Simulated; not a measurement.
# Bi2YIO4, PBE: a self-consistent calculation at fixed positions

Program: an electronic-structure code (development build), plane waves with its own PAW datasets. The cell is strained, with displaced atoms. It was generated, and needn't be a real material.

## Input

Lengths are in Å, energies in eV and positions fractional. Keys for the starting density, mixing and convergence are left out.

```yaml
crystal:
  lattice:
    - [3.758606, 0.029304, -0.226097]
    - [0.029304, 4.111198, -0.113104]
    - [-0.554091, -0.277182, 9.933645]
  atoms:
    - { symbol: Bi, position: [0.496779, 0.521036, 0.738721] }
    - { symbol: Bi, position: [0.484707, 0.491552, 0.256614] }
    - { symbol: "Y", position: [0.002018, 0.04402, 0.997171] }
    - { symbol: I, position: [0.961123, 0.006121, 0.499993] }
    - { symbol: O, position: [0.581713, 0.003044, 0.867119] }
    - { symbol: O, position: [0.003339, 0.445541, 0.861251] }
    - { symbol: O, position: [0.506478, 0.079921, 0.148855] }
    - { symbol: O, position: [0.998986, 0.471111, 0.137615] }
kpoints:
  mp_grid: { grid: [5, 5, 2], shift: [0.5, 0.0, 0.0] }
magnetization:
  spin_polarized: false
scf:
  occupations: { method: cold, width: 0.269 }
  lower_state_search: "off"
hamiltonian:
  pseudopotentials: { kind: paw }
  xc: pbe
basis:
  ecutwfc: 420
```

## Result

- Free energy: -38427.3182 eV per cell, -4803.4148 eV per atom (its zero depends on the PAW datasets)
- Energy extrapolated to zero smearing: -38427.3182 eV per cell
- Valence electrons: 82
- k-points at the start of the run: 26
- Spin: not polarised

Electrons near each atom are the smooth valence density's integral over a sphere (radii in Å: Bi 1.40, Y 1.40, I 1.40, O 0.95). The spheres may overlap, only waves up to 11 Å⁻¹ are summed, and the values aren't ionic charges.

| Atom | Electrons |
|---|---|
| Bi 1 | 12.63 |
| Bi 2 | 12.98 |
| Y 3 | 9.30 |
| I 4 | 15.12 |
| O 5 | 5.73 |
| O 6 | 5.67 |
| O 7 | 5.75 |
| O 8 | 5.72 |

Long-wave Fourier components of the smooth valence density, as the integral over the cell of the density times exp(-iG·r), in electrons:

| h k l | d, Å | Re | Im |
|---|---|---|---|
| 0 0 1 | 9.872 | 7.45 | -0.23 |
| 0 0 2 | 4.936 | -4.69 | -0.18 |
| 0 1 0 | 4.106 | -0.94 | -6.93 |
| 0 1 -1 | 3.866 | -1.79 | -5.27 |
| 1 0 0 | 3.740 | -0.15 | 4.35 |
| 0 1 1 | 3.721 | -7.63 | -4.09 |
| 1 0 -1 | 3.639 | -1.06 | -2.10 |
| 1 0 1 | 3.371 | -5.27 | -0.13 |
| 0 0 3 | 3.291 | -18.8 | 1.65 |
| 0 1 -2 | 3.244 | 34.1 | -3.18 |
| 1 0 -2 | 3.161 | 34.5 | 2.12 |
| 0 1 2 | 3.076 | 30.0 | 0.05 |
| 1 0 2 | 2.829 | 27.2 | 3.75 |
| 1 1 0 | 2.779 | 12.4 | 3.00 |

This state isn't known to be the ground state.
